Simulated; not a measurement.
# Mn2As2, PBE +U: a self-consistent calculation at fixed positions

Program: an electronic-structure code (development build), plane waves with its own PAW datasets. The cell is a known structure type with other elements put in, at an estimated volume. It was generated, and needn't be a real material.

## Input

Lengths are in Å, energies in eV and positions fractional. Keys for the starting density, mixing and convergence are left out.

```yaml
crystal:
  lattice:
    - [5.13678796, 2.56839398, 2.56839398]
    - [2.56839398, 5.13678796, 2.56839398]
    - [2.56839398, 2.56839398, 5.13678796]
  atoms:
    - { symbol: Mn, position: [0.0, 0.0, 0.0], spin: 4.0 }
    - { symbol: Mn, position: [0.5, 0.5, 0.5], spin: 4.0 }
    - { symbol: As, position: [0.25, 0.25, 0.25] }
    - { symbol: As, position: [0.75, 0.75, 0.75] }
kpoints:
  mp_grid: { grid: [6, 6, 6], shift: [0.5, 0.5, 0.5] }
magnetization:
  spin_polarized: true
scf:
  occupations: { method: fermi_dirac }
hamiltonian:
  pseudopotentials: { kind: paw }
  xc: pbe
  hubbard:
    projectors: all-electron-ortho-atomic
    sites: [{ species: Mn, l: d, u_eff: 5.55 }]
basis:
  ecutwfc: 420
```

## Result

- Free energy: -17506.2333 eV per cell, -4376.5583 eV per atom (its zero depends on the PAW datasets)
- Energy extrapolated to zero smearing: -17506.2127 eV per cell
- Valence electrons: 60
- k-points at the start of the run: 28
- Spin: collinear
- Total spin moment of the cell: about 8.2 μB

Electrons near each atom are the smooth valence density's integral over a sphere (radii in Å: Mn 1.40, As 1.40). The spheres may overlap, only waves up to 11 Å⁻¹ are summed, and the values aren't ionic charges. The spin moments are the program's own, from other spheres that don't overlap.

| Atom | Electrons | Spin moment, μB |
|---|---|---|
| Mn 1 | 14.25 | 4.21 |
| Mn 2 | 14.25 | 4.21 |
| As 3 | 14.32 | -0.28 |
| As 4 | 14.32 | -0.28 |

Long-wave Fourier components of the smooth valence density, as its integral over the cell times exp(-iG·r), in electrons:

| h k l | d, Å | Re | Im |
|---|---|---|---|
| 0 1 1 | 2.966 | 0.43 | 0.00 |
| 1 0 1 | 2.966 | 0.43 | 0.00 |
| 1 1 0 | 2.966 | 0.43 | 0.00 |
| 2 2 2 | 2.966 | 0.45 | 0.00 |
| 1 2 1 | 2.568 | 36.6 | 0.00 |
| 1 1 2 | 2.568 | 36.6 | 0.00 |
| 2 1 1 | 2.568 | 36.6 | 0.00 |
| 0 1 -1 | 1.816 | 26.4 | 0.00 |
| 1 -1 0 | 1.816 | 26.4 | 0.00 |
| 2 3 3 | 1.816 | 26.4 | 0.00 |
| 3 3 2 | 1.816 | 26.4 | 0.00 |
| 1 0 -1 | 1.816 | 26.4 | 0.00 |
| 3 2 3 | 1.816 | 26.4 | 0.00 |
| 0 2 0 | 1.549 | 0.52 | 0.00 |

This state isn't known to be the ground state.
